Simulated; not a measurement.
# N4C2Cu2Fe, RPBE +U: a self-consistent calculation at fixed positions

Program: an electronic-structure code (development build), plane waves with its own PAW datasets. The cell is a crystal's, with a point defect. It was generated, and needn't be a real material.

## Input

Lengths are in Å, energies in eV and positions fractional. Keys for the starting density, mixing and convergence are left out.

```yaml
crystal:
  lattice:
    - [3.153055, 0.009367, -0.003856]
    - [1.566857, -3.304339, 0.005253]
    - [0.012115, 0.021853, -10.100138]
  atoms:
    - { symbol: "N", position: [0.36097, 0.20884, 0.615813] }
    - { symbol: "N", position: [0.633096, 0.742162, 0.106132] }
    - { symbol: "N", position: [0.557252, 0.777691, 0.376669] }
    - { symbol: "N", position: [0.434419, 0.227325, 0.87934] }
    - { symbol: C, position: [0.416821, 0.208654, 0.755406] }
    - { symbol: C, position: [0.59594, 0.791678, 0.254249] }
    - { symbol: Cu, position: [0.988506, 0.995399, 0.998255], spin: 0.3 }
    - { symbol: Cu, position: [0.987957, 0.973516, 0.497755], spin: 0.3 }
    - { symbol: Fe, position: [0.539367, 0.627835, 0.786377], spin: 1.2 }
kpoints:
  mp_grid: { grid: [6, 5, 2], shift: [0.0, 0.5, 0.5] }
magnetization:
  spin_polarized: true
scf:
  occupations: { method: fermi_dirac, width: 0.0137 }
hamiltonian:
  pseudopotentials: { kind: paw }
  xc: rpbe
  hubbard:
    projectors: all-electron-ortho-atomic
    sites:
      - { species: Cu, l: d, u_eff: 5.39 }
      - { species: Fe, l: d, u_eff: 6.87 }
      - { species: "N", l: p, u_eff: 0.0 }
    v: [{ species: [Cu, "N"], l: [d, p], v: 0.25, r_cut: 2.391 }]
total_charge: -1
basis:
  ecutwfc: 420
```

## Result

- Free energy: -19771.2484 eV per cell, -2196.8054 eV per atom (its zero depends on the PAW datasets)
- Energy extrapolated to zero smearing: -19771.2479 eV per cell
- Valence electrons: 83
- k-points at the start of the run: 30
- Spin: collinear
- Total spin moment of the cell: about 2.8 μB

Electrons near each atom are the smooth valence density's integral over a sphere (radii in Å: N 1.02, C 1.06, Cu 1.40, Fe 1.40). The spheres may overlap, only waves up to 11 Å⁻¹ are summed, and the values aren't ionic charges. The spin moments are the program's own, from other spheres that don't overlap.

| Atom | Electrons | Spin moment, μB |
|---|---|---|
| N 1 | 4.96 | 0.07 |
| N 2 | 4.86 | -0.04 |
| N 3 | 5.29 | -0.01 |
| N 4 | 5.46 | -0.01 |
| C 5 | 5.15 | -0.04 |
| C 6 | 4.51 | 0.00 |
| Cu 7 | 18.81 | -0.01 |
| Cu 8 | 18.68 | 0.01 |
| Fe 9 | 16.35 | 2.29 |

Long-wave Fourier components of the smooth valence density, as its integral over the cell times exp(-iG·r), in electrons:

| h k l | d, Å | Re | Im |
|---|---|---|---|
| 0 0 1 | 10.100 | 3.78 | 15.1 |
| 0 0 2 | 5.050 | 17.3 | 7.41 |
| 0 0 3 | 3.367 | -7.00 | -9.87 |
| 0 1 0 | 3.309 | 24.9 | 11.6 |
| 0 1 -1 | 3.148 | -8.04 | 7.33 |
| 0 1 1 | 3.140 | 2.96 | -7.33 |
| 1 0 0 | 2.853 | 3.86 | 4.68 |
| 1 1 0 | 2.840 | 22.1 | -5.57 |
| 0 1 -2 | 2.773 | 37.4 | -1.71 |
| 0 1 2 | 2.762 | 30.3 | -6.10 |
| 1 0 1 | 2.748 | 1.63 | -8.12 |
| 1 0 -1 | 2.743 | -6.73 | 12.8 |
| 1 1 1 | 2.734 | 2.47 | 2.07 |
| 1 1 -1 | 2.734 | 1.26 | -7.67 |

This state isn't known to be the ground state.
